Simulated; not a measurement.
# Ge4Nb4Ir4, r2SCAN: a self-consistent calculation at fixed positions

Program: an electronic-structure code (development build), plane waves with its own PAW datasets. The cell is a known structure type with other elements put in, then strained and with its atoms displaced. It was generated, and needn't be a real material.

## Input

Lengths are in Å, energies in eV and positions fractional. Keys for the starting density, mixing and convergence are left out.

```yaml
crystal:
  lattice:
    - [6.652061, 0.136978, 0.042131]
    - [0.081058, 4.000933, -0.037321]
    - [0.04781, -0.071568, 7.36312]
  atoms:
    - { symbol: Ge, position: [0.714938, 0.256439, 0.394531] }
    - { symbol: Ge, position: [0.766454, 0.712964, 0.884042] }
    - { symbol: Ge, position: [0.258724, 0.305958, 0.129038] }
    - { symbol: Ge, position: [0.280849, 0.751033, 0.611089] }
    - { symbol: Nb, position: [0.997866, 0.275859, 0.678213] }
    - { symbol: Nb, position: [0.516045, 0.708411, 0.186609] }
    - { symbol: Nb, position: [0.467182, 0.231769, 0.842608] }
    - { symbol: Nb, position: [0.041244, 0.69523, 0.31753] }
    - { symbol: Ir, position: [0.344992, 0.24328, 0.445492] }
    - { symbol: Ir, position: [0.129573, 0.720867, 0.942644] }
    - { symbol: Ir, position: [0.843387, 0.177254, 0.063983] }
    - { symbol: Ir, position: [0.609107, 0.784046, 0.584751] }
kpoints:
  mp_grid: { grid: [3, 5, 3], shift: [0.0, 0.5, 0.5] }
magnetization:
  spin_polarized: false
scf:
  occupations: { method: fermi_dirac, width: 0.0353 }
  lower_state_search: "off"
hamiltonian:
  pseudopotentials: { kind: paw }
  xc: r2scan
basis:
  ecutwfc: 500
```

## Result

- Free energy: -83264.6046 eV per cell, -6938.7170 eV per atom (its zero depends on the PAW datasets)
- Energy extrapolated to zero smearing: -83264.5963 eV per cell
- Valence electrons: 176
- k-points at the start of the run: 23
- Spin: not polarised

Electrons near each atom are the smooth valence density's integral over a sphere (radii in Å: Ge 1.40, Nb 1.40, Ir 1.40). The spheres may overlap, only waves up to 11 Å⁻¹ are summed, and the values aren't ionic charges.

| Atom | Electrons |
|---|---|
| Ge 1 | 13.41 |
| Ge 2 | 13.65 |
| Ge 3 | 13.84 |
| Ge 4 | 13.98 |
| Nb 5 | 11.14 |
| Nb 6 | 11.27 |
| Nb 7 | 11.23 |
| Nb 8 | 11.22 |
| Ir 9 | 16.42 |
| Ir 10 | 16.22 |
| Ir 11 | 16.14 |
| Ir 12 | 16.41 |

Long-wave Fourier components of the smooth valence density, as the integral over the cell of the density times exp(-iG·r), in electrons:

| h k l | d, Å | Re | Im |
|---|---|---|---|
| 0 0 1 | 7.362 | 0.34 | 0.51 |
| 1 0 0 | 6.647 | -6.18 | -5.34 |
| 1 0 1 | 4.967 | 17.4 | 5.27 |
| 1 0 -1 | 4.901 | 21.1 | 5.00 |
| 0 1 0 | 3.998 | -6.07 | 0.55 |
| 0 0 2 | 3.681 | 17.7 | -2.46 |
| 0 1 -1 | 3.542 | 14.9 | -1.38 |
| 1 1 0 | 3.490 | -3.13 | 9.04 |
| 0 1 1 | 3.485 | -19.9 | 5.85 |
| 1 -1 0 | 3.366 | -3.71 | 6.57 |
| 2 0 0 | 3.324 | -17.5 | -0.76 |
| 1 0 2 | 3.239 | -13.9 | 4.03 |
| 1 0 -2 | 3.202 | 11.8 | -3.28 |
| 1 1 -1 | 3.166 | -6.52 | 16.4 |

This state isn't known to be the ground state.
